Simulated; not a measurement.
# AgCrSe2, a composed functional: a self-consistent calculation at fixed positions

Program: an electronic-structure code (development build), plane waves with its own PAW datasets. The cell is a known structure type with other elements put in, at an estimated volume. It was generated, and needn't be a real material.

## Input

Lengths are in Å, energies in eV and positions fractional. Keys for the starting density, mixing and convergence are left out.

```yaml
crystal:
  lattice:
    - [1.828365, 3.166818, 0.0]
    - [-1.828365, 3.166818, 0.0]
    - [-1.828365, 1.055603, 7.133025]
  atoms:
    - { symbol: Ag, position: [0.1527, 0.6946, 0.4581] }
    - { symbol: Cr, position: [0.0, 0.0, 0.0] }
    - { symbol: Se, position: [0.2703, 0.4594, 0.8109] }
    - { symbol: Se, position: [0.7324, 0.5352, 0.1972] }
kpoints:
  mp_grid: { grid: [4, 4, 2], shift: [0, 0, 0] }
magnetization:
  spin_polarized: false
scf:
  occupations: { method: fermi_dirac }
hamiltonian:
  pseudopotentials: { kind: paw }
  xc: { exchange: pbe, correlation: pbe, exx: { coeff: 0.284 } }
basis:
  ecutwfc: 420
```

## Result

The hybrid ran on the mesh above. Its free energy and density were then corrected to a 6×6×3 mesh, by adding the change that a PBE run showed between the two meshes.

- Free energy: -21910.9171 eV per cell, -5477.7293 eV per atom (its zero depends on the PAW datasets)
- Valence electrons: 65
- k-points at the start of the run: 14
- Spin: not polarised

Electrons near each atom are the smooth valence density's integral over a sphere (radii in Å: Ag 1.40, Cr 1.40, Se 1.40). The spheres may overlap, only waves up to 11 Å⁻¹ are summed, and the values aren't ionic charges.

| Atom | Electrons |
|---|---|
| Ag 1 | 17.97 |
| Cr 2 | 13.32 |
| Se 3 | 15.16 |
| Se 4 | 15.15 |

Long-wave Fourier components of the smooth valence density, as its integral over the cell times exp(-iG·r), in electrons:

| h k l | d, Å | Re | Im |
|---|---|---|---|
| 0 0 1 | 7.133 | 6.30 | -4.79 |
| 0 0 2 | 3.567 | 4.35 | 8.00 |
| 0 1 1 | 3.133 | 14.4 | -10.6 |
| 1 1 0 | 3.133 | 14.4 | 10.7 |
| 1 0 0 | 3.133 | 14.4 | -10.7 |
| 0 1 0 | 3.037 | -16.3 | 11.6 |
| 1 1 1 | 3.037 | -16.3 | -11.6 |
| 1 0 -1 | 3.037 | -16.3 | 11.6 |
| 0 1 2 | 2.725 | 17.7 | 6.94 |
| 1 1 -1 | 2.725 | 17.7 | -6.94 |
| 1 0 1 | 2.725 | 17.7 | 6.94 |
| 0 1 -1 | 2.546 | -1.57 | -11.5 |
| 1 0 -2 | 2.546 | -1.62 | -11.5 |
| 1 1 2 | 2.546 | -1.62 | 11.5 |

This state isn't known to be the ground state.
